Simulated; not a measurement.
# BiRb2NaO6, a composed functional: a self-consistent calculation at fixed positions

Program: an electronic-structure code (development build), plane waves with its own PAW datasets. The cell is a known structure type with other elements put in, at an estimated volume, with no exact symmetry. It was generated, and needn't be a real material.

## Input

Lengths are in Å, energies in eV and positions fractional. Keys for the starting density, mixing and convergence are left out.

```yaml
crystal:
  lattice:
    - [0.11083163, 4.29611784, 4.32137615]
    - [4.5018996, -0.00763878, 4.43984656]
    - [4.4282404, 4.34093004, 0.06601942]
  atoms:
    - { symbol: Bi, position: [0.99338, 0.988431, 0.005508] }
    - { symbol: Rb, position: [0.236988, 0.253767, 0.232504] }
    - { symbol: Rb, position: [0.73022, 0.761609, 0.757965] }
    - { symbol: Na, position: [0.503164, 0.485161, 0.505253] }
    - { symbol: O, position: [0.754554, 0.253586, 0.240434] }
    - { symbol: O, position: [0.24089, 0.771316, 0.21425] }
    - { symbol: O, position: [0.263696, 0.757649, 0.768675] }
    - { symbol: O, position: [0.776514, 0.245624, 0.772148] }
    - { symbol: O, position: [0.228651, 0.273216, 0.740292] }
    - { symbol: O, position: [0.732126, 0.774449, 0.254769] }
kpoints:
  mp_grid: { grid: [4, 4, 4], shift: [0.0, 0.5, 0.5] }
magnetization:
  spin_polarized: false
scf:
  occupations: { method: fermi_dirac }
  lower_state_search: "off"
hamiltonian:
  pseudopotentials: { kind: paw }
  xc: { exchange: r2scan, correlation: pbe }
basis:
  ecutwfc: 500
```

## Result

- Free energy: -23854.7176 eV per cell, -2385.4718 eV per atom (its zero depends on the PAW datasets)
- Energy extrapolated to zero smearing: -23854.4819 eV per cell
- Valence electrons: 78
- k-points at the start of the run: 32
- Spin: not polarised

Electrons near each atom are the smooth valence density's integral over a sphere (radii in Å: Bi 1.40, Rb 1.40, Na 1.40, O 0.95). The spheres may overlap, only waves up to 11 Å⁻¹ are summed, and the values aren't ionic charges.

| Atom | Electrons |
|---|---|
| Bi 1 | 13.28 |
| Rb 2 | 7.49 |
| Rb 3 | 7.50 |
| Na 4 | 8.58 |
| O 5 | 5.45 |
| O 6 | 5.56 |
| O 7 | 5.52 |
| O 8 | 5.58 |
| O 9 | 5.43 |
| O 10 | 5.53 |

Long-wave Fourier components of the smooth valence density, as its integral over the cell times exp(-iG·r), in electrons:

| h k l | d, Å | Re | Im |
|---|---|---|---|
| 0 1 0 | 5.109 | 4.87 | 0.06 |
| 1 1 1 | 5.097 | 6.79 | 0.19 |
| 0 0 1 | 4.997 | 6.90 | -0.07 |
| 1 0 0 | 4.928 | 4.08 | 0.57 |
| 0 1 1 | 4.407 | 16.6 | 0.21 |
| 1 1 0 | 4.345 | 16.4 | -0.77 |
| 1 0 1 | 4.322 | 16.9 | -1.22 |
| 1 2 1 | 3.161 | 14.7 | 4.29 |
| 1 1 2 | 3.099 | 15.2 | 2.96 |
| 0 1 -1 | 3.083 | 14.6 | 3.31 |
| 1 -1 0 | 3.072 | 13.9 | 2.95 |
| 2 1 1 | 3.045 | 14.2 | 1.11 |
| 1 0 -1 | 3.030 | 14.0 | -0.29 |
| 1 2 2 | 2.684 | 3.43 | 0.27 |

This state isn't known to be the ground state.
